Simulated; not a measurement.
# GeCs2O6, PBE: a self-consistent calculation at fixed positions

Program: an electronic-structure code (development build), plane waves with its own PAW datasets. The cell is a known structure type with other elements put in, at an estimated volume. It was generated, and needn't be a real material.

## Input

Lengths are in Å, energies in eV and positions fractional. Keys for the starting density, mixing and convergence are left out.

```yaml
crystal:
  lattice:
    - [0.0, 4.268526, 4.268526]
    - [4.268526, 0.0, 4.268526]
    - [4.268526, 4.268526, 0.0]
  atoms:
    - { symbol: Ge, position: [0.0, 0.0, 0.0] }
    - { symbol: Cs, position: [0.25, 0.25, 0.25] }
    - { symbol: Cs, position: [0.75, 0.75, 0.75] }
    - { symbol: O, position: [0.8, 0.2, 0.2] }
    - { symbol: O, position: [0.2, 0.8, 0.2] }
    - { symbol: O, position: [0.2, 0.8, 0.8] }
    - { symbol: O, position: [0.8, 0.2, 0.8] }
    - { symbol: O, position: [0.2, 0.2, 0.8] }
    - { symbol: O, position: [0.8, 0.8, 0.2] }
kpoints:
  mp_grid: { grid: [4, 4, 4], shift: [0.0, 0.0, 0.0] }
magnetization:
  spin_polarized: false
scf:
  occupations: { method: fermi_dirac }
  lower_state_search: "off"
hamiltonian:
  pseudopotentials: { kind: paw }
  xc: pbe
basis:
  ecutwfc: 420
```

## Result

- Free energy: -19026.7779 eV per cell, -2114.0864 eV per atom (its zero depends on the PAW datasets)
- Energy extrapolated to zero smearing: -19026.6023 eV per cell
- Valence electrons: 68
- k-points at the start of the run: 8
- Spin: not polarised

Electrons near each atom are the smooth valence density's integral over a sphere (radii in Å: Ge 1.40, Cs 1.40, O 0.95). The spheres may overlap, only waves up to 11 Å⁻¹ are summed, and the values aren't ionic charges.

| Atom | Electrons |
|---|---|
| Ge 1 | 17.57 |
| Cs 2 | 6.75 |
| Cs 3 | 6.75 |
| O 4 | 5.53 |
| O 5 | 5.53 |
| O 6 | 5.53 |
| O 7 | 5.53 |
| O 8 | 5.53 |
| O 9 | 5.53 |

Long-wave Fourier components of the smooth valence density, as its integral over the cell times exp(-iG·r), in electrons:

| h k l | d, Å | Re | Im |
|---|---|---|---|
| 0 0 1 | 4.929 | 21.6 | 0.00 |
| 0 1 0 | 4.929 | 21.6 | 0.00 |
| 1 0 0 | 4.929 | 21.6 | 0.00 |
| 1 1 1 | 4.929 | 21.6 | 0.00 |
| 0 1 1 | 4.269 | 13.5 | 0.00 |
| 1 0 1 | 4.269 | 13.5 | 0.00 |
| 1 1 0 | 4.269 | 13.5 | 0.00 |
| 0 1 -1 | 3.018 | 10.3 | 0.00 |
| 1 0 -1 | 3.018 | 10.3 | 0.00 |
| 1 1 2 | 3.018 | 10.3 | 0.00 |
| 1 2 1 | 3.018 | 10.3 | 0.00 |
| 1 -1 0 | 3.018 | 10.3 | 0.00 |
| 2 1 1 | 3.018 | 10.3 | 0.00 |
| 0 1 2 | 2.574 | 7.32 | 0.00 |

This state isn't known to be the ground state.
